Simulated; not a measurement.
# Co2HoGa2, PBE: a self-consistent calculation at fixed positions

Program: an electronic-structure code (development build), plane waves with its own PAW datasets. The cell is a known structure type with other elements put in, then strained and with its atoms displaced. It was generated, and needn't be a real material.

## Input

Lengths are in Å, energies in eV and positions fractional. Keys for the starting density, mixing and convergence are left out.

```yaml
crystal:
  lattice:
    - [-0.072318, 4.04118, -0.015323]
    - [4.070895, -0.072318, 0.045757]
    - [1.94394, 2.002966, -4.892037]
  atoms:
    - { symbol: Co, position: [0.727262, 0.320285, 0.472078] }
    - { symbol: Co, position: [0.239714, 0.697804, 0.562842] }
    - { symbol: Ho, position: [0.928503, 0.024141, 0.026816] }
    - { symbol: Ga, position: [0.383764, 0.372878, 0.225324] }
    - { symbol: Ga, position: [0.645894, 0.604124, 0.788057] }
kpoints:
  mp_grid: { grid: [5, 5, 4], shift: [0.0, 0.5, 0.0] }
magnetization:
  spin_polarized: false
scf:
  occupations: { method: fermi_dirac }
  lower_state_search: "off"
hamiltonian:
  pseudopotentials: { kind: paw }
  xc: pbe
basis:
  ecutwfc: 420
```

## Result

- Free energy: -29135.3074 eV per cell, -5827.0615 eV per atom (its zero depends on the PAW datasets)
- Energy extrapolated to zero smearing: -29134.9128 eV per cell
- Valence electrons: 81
- k-points at the start of the run: 51
- Spin: not polarised

Electrons near each atom are the smooth valence density's integral over a sphere (radii in Å: Co 1.39, Ho 1.40, Ga 1.40). The spheres may overlap, only waves up to 11 Å⁻¹ are summed, and the values aren't ionic charges.

| Atom | Electrons |
|---|---|
| Co 1 | 16.68 |
| Co 2 | 16.68 |
| Ho 3 | 18.99 |
| Ga 4 | 12.57 |
| Ga 5 | 12.64 |

Long-wave Fourier components of the smooth valence density, as its integral over the cell times exp(-iG·r), in electrons:

| h k l | d, Å | Re | Im |
|---|---|---|---|
| 0 0 1 | 4.906 | -7.29 | 0.07 |
| 0 1 0 | 3.788 | -10.4 | -2.88 |
| 1 0 1 | 3.744 | 6.67 | 6.61 |
| 0 1 1 | 3.729 | 1.22 | -5.83 |
| 1 0 0 | 3.726 | -0.83 | 7.92 |
| 1 -1 0 | 2.919 | 6.19 | 0.92 |
| 1 1 1 | 2.817 | 5.82 | 2.10 |
| 0 1 -1 | 2.577 | 34.7 | 1.90 |
| 1 0 2 | 2.551 | 4.42 | 1.86 |
| 1 0 -1 | 2.533 | 13.8 | 5.23 |
| 1 -1 1 | 2.532 | 32.7 | 4.91 |
| 0 1 2 | 2.522 | 21.6 | -6.80 |
| 1 -1 -1 | 2.486 | 31.5 | 13.9 |
| 1 1 0 | 2.454 | 32.4 | 4.39 |

This state isn't known to be the ground state.
